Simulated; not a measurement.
# RbBi2, r2SCAN: a self-consistent calculation at fixed positions

Program: an electronic-structure code (development build), plane waves with its own PAW datasets. The cell is a known structure type with other elements put in, then strained and with its atoms displaced. It was generated, and needn't be a real material.

## Input

Lengths are in Å, energies in eV and positions fractional. Keys for the starting density, mixing and convergence are left out.

```yaml
crystal:
  lattice:
    - [4.594352, -0.013309, 0.000784]
    - [-2.308702, 4.031764, 0.021415]
    - [0.008933, -2.643297, 7.217807]
  atoms:
    - { symbol: Rb, position: [0.008465, 0.976323, 0.990536] }
    - { symbol: Bi, position: [0.291556, 0.459296, 0.748992] }
    - { symbol: Bi, position: [0.738262, 0.538745, 0.273585] }
kpoints:
  mp_grid: { grid: [5, 5, 3], shift: [0.5, 0.5, 0.0] }
magnetization:
  spin_polarized: false
scf:
  occupations: { method: fermi_dirac }
  lower_state_search: "off"
hamiltonian:
  pseudopotentials: { kind: paw }
  xc: r2scan
basis:
  ecutwfc: 500
```

## Result

- Free energy: -28096.8046 eV per cell, -9365.6015 eV per atom (its zero depends on the PAW datasets)
- Energy extrapolated to zero smearing: -28096.7225 eV per cell
- Valence electrons: 39
- k-points at the start of the run: 38
- Spin: not polarised

Electrons near each atom are the smooth valence density's integral over a sphere (radii in Å: Rb 1.40, Bi 1.40). The spheres may overlap, only waves up to 11 Å⁻¹ are summed, and the values aren't ionic charges.

| Atom | Electrons |
|---|---|
| Rb 1 | 7.59 |
| Bi 2 | 12.73 |
| Bi 3 | 12.69 |

Long-wave Fourier components of the smooth valence density, as its integral over the cell times exp(-iG·r), in electrons:

| h k l | d, Å | Re | Im |
|---|---|---|---|
| 0 0 1 | 7.232 | 5.49 | 0.61 |
| 0 1 -1 | 3.950 | 1.95 | 0.23 |
| 1 -1 0 | 3.937 | 13.4 | -1.91 |
| 1 0 0 | 3.919 | 2.05 | 0.01 |
| 0 1 0 | 3.787 | -13.5 | 0.67 |
| 1 -1 1 | 3.747 | -12.6 | 2.33 |
| 1 0 -1 | 3.730 | -13.4 | -0.16 |
| 0 0 2 | 3.616 | -13.3 | 3.22 |
| 1 -1 -1 | 3.227 | 19.2 | -1.59 |
| 1 0 1 | 3.218 | 21.1 | -2.74 |
| 0 1 -2 | 3.215 | 21.1 | 2.62 |
| 0 1 1 | 2.967 | 8.87 | 0.52 |
| 1 -1 2 | 2.934 | 0.15 | 0.60 |
| 1 0 -2 | 2.925 | 8.68 | -0.46 |

This state isn't known to be the ground state.
